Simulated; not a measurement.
# Ti4Fe8, PBE: a self-consistent calculation at fixed positions

Program: an electronic-structure code (development build), plane waves with its own PAW datasets. The cell matches entry 1523306 of the Crystallography Open Database, at 1.024 times its volume per atom.

## Input

Lengths are in Å, energies in eV and positions fractional. Keys for the starting density, mixing and convergence are left out.

```yaml
crystal:
  lattice:
    - [2.411363, 4.176602, 0.0]
    - [-2.411363, 4.176602, 0.0]
    - [0.0, 0.0, 7.86049]
  atoms:
    - { symbol: Ti, position: [0.3333, 0.3334, 0.067] }
    - { symbol: Ti, position: [0.6666, 0.6667, 0.567] }
    - { symbol: Ti, position: [0.3333, 0.3334, 0.433] }
    - { symbol: Ti, position: [0.6667, 0.6667, 0.933] }
    - { symbol: Fe, position: [0.8293, 0.8293, 0.25] }
    - { symbol: Fe, position: [0.1707, 0.6586, 0.75] }
    - { symbol: Fe, position: [0.3414, 0.8293, 0.25] }
    - { symbol: Fe, position: [0.1707, 0.1707, 0.75] }
    - { symbol: Fe, position: [0.8293, 0.3414, 0.25] }
    - { symbol: Fe, position: [0.6586, 0.1707, 0.75] }
    - { symbol: Fe, position: [0.0, 0.0, 0.0] }
    - { symbol: Fe, position: [0.0, 0.0, 0.5] }
kpoints:
  mp_grid: { grid: [4, 4, 3], shift: [0.0, 0.0, 0.0] }
magnetization:
  spin_polarized: false
scf:
  occupations: { method: fermi_dirac }
  lower_state_search: "off"
hamiltonian:
  pseudopotentials: { kind: paw }
  xc: pbe
basis:
  ecutwfc: 420
```

## Result

- Free energy: -45845.3597 eV per cell, -3820.4466 eV per atom (its zero depends on the PAW datasets)
- Energy extrapolated to zero smearing: -45845.0176 eV per cell
- Valence electrons: 176
- k-points at the start of the run: 17
- Spin: not polarised

Electrons near each atom are the smooth valence density's integral over a sphere (radii in Å: Ti 1.40, Fe 1.40). The spheres may overlap, only waves up to 11 Å⁻¹ are summed, and the values aren't ionic charges.

| Atom | Electrons |
|---|---|
| Ti 1 | 10.88 |
| Ti 2 | 10.88 |
| Ti 3 | 10.88 |
| Ti 4 | 10.88 |
| Fe 5 | 16.13 |
| Fe 6 | 16.12 |
| Fe 7 | 16.13 |
| Fe 8 | 16.13 |
| Fe 9 | 16.12 |
| Fe 10 | 16.13 |
| Fe 11 | 16.06 |
| Fe 12 | 16.06 |

Long-wave Fourier components of the smooth valence density, as its integral over the cell times exp(-iG·r), in electrons:

| h k l | d, Å | Re | Im |
|---|---|---|---|
| 0 1 0 | 4.177 | 19.5 | 0.01 |
| 1 0 0 | 4.177 | 19.5 | 0.00 |
| 1 1 0 | 4.177 | 19.5 | 0.00 |
| 0 0 2 | 3.930 | -28.8 | 0.00 |
| 0 1 1 | 3.688 | 11.4 | 0.00 |
| 0 1 -1 | 3.688 | -11.4 | 0.00 |
| 1 0 1 | 3.688 | 11.4 | 0.00 |
| 1 0 -1 | 3.688 | -11.4 | 0.00 |
| 1 1 1 | 3.688 | -11.4 | 0.00 |
| 1 1 -1 | 3.688 | 11.4 | 0.00 |
| 0 1 2 | 2.862 | 3.82 | 0.00 |
| 0 1 -2 | 2.862 | 3.82 | 0.00 |
| 1 0 2 | 2.862 | 3.83 | 0.00 |
| 1 0 -2 | 2.862 | 3.83 | 0.00 |

This state isn't known to be the ground state.
